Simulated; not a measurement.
# B2Co3Zr, PBEsol: a self-consistent calculation at fixed positions

Program: an electronic-structure code (development build), plane waves with its own PAW datasets. The cell is a known structure type with other elements put in, at an estimated volume. It was generated, and needn't be a real material.

## Input

Lengths are in Å, energies in eV and positions fractional. Keys for the starting density, mixing and convergence are left out.

```yaml
crystal:
  lattice:
    - [2.351046, 4.072129, 0.0]
    - [-2.351046, 4.072129, 0.0]
    - [0.0, 0.0, 2.949494]
  atoms:
    - { symbol: B, position: [0.3333, 0.3334, 0.0] }
    - { symbol: B, position: [0.6666, 0.6667, 0.0] }
    - { symbol: Co, position: [0.5, 0.5, 0.5] }
    - { symbol: Co, position: [0.5, 0.0, 0.5] }
    - { symbol: Co, position: [0.0, 0.5, 0.5] }
    - { symbol: Zr, position: [0.0, 0.0, 0.0] }
kpoints:
  mp_grid: { grid: [5, 5, 6], shift: [0.0, 0.0, 0.0] }
magnetization:
  spin_polarized: false
scf:
  occupations: { method: cold, width: 0.0659 }
  lower_state_search: "off"
hamiltonian:
  pseudopotentials: { kind: paw }
  xc: pbesol
basis:
  ecutwfc: 420
```

## Result

- Free energy: -19716.6097 eV per cell, -3286.1016 eV per atom (its zero depends on the PAW datasets)
- Energy extrapolated to zero smearing: -19716.6095 eV per cell
- Valence electrons: 69
- k-points at the start of the run: 36
- Spin: not polarised

Electrons near each atom are the smooth valence density's integral over a sphere (radii in Å: B 1.15, Co 1.39, Zr 1.40). The spheres may overlap, only waves up to 11 Å⁻¹ are summed, and the values aren't ionic charges.

| Atom | Electrons |
|---|---|
| B 1 | 3.36 |
| B 2 | 3.36 |
| Co 3 | 17.92 |
| Co 4 | 17.92 |
| Co 5 | 17.92 |
| Zr 6 | 10.28 |

Long-wave Fourier components of the smooth valence density, as its integral over the cell times exp(-iG·r), in electrons:

| h k l | d, Å | Re | Im |
|---|---|---|---|
| 0 1 0 | 4.072 | -8.33 | 0.00 |
| 1 0 0 | 4.072 | -8.33 | 0.00 |
| 1 1 0 | 4.072 | -8.33 | 0.00 |
| 0 0 1 | 2.950 | -29.1 | 0.00 |
| 0 1 1 | 2.389 | 14.4 | 0.00 |
| 0 1 -1 | 2.389 | 14.4 | 0.00 |
| 1 0 1 | 2.389 | 14.4 | 0.00 |
| 1 0 -1 | 2.389 | 14.4 | 0.00 |
| 1 1 1 | 2.389 | 14.4 | 0.00 |
| 1 1 -1 | 2.389 | 14.4 | 0.00 |
| 1 -1 0 | 2.351 | -5.01 | 0.00 |
| 1 2 0 | 2.351 | -5.01 | 0.00 |
| 2 1 0 | 2.351 | -5.01 | 0.00 |
| 0 2 0 | 2.036 | 31.7 | 0.00 |

This state isn't known to be the ground state.
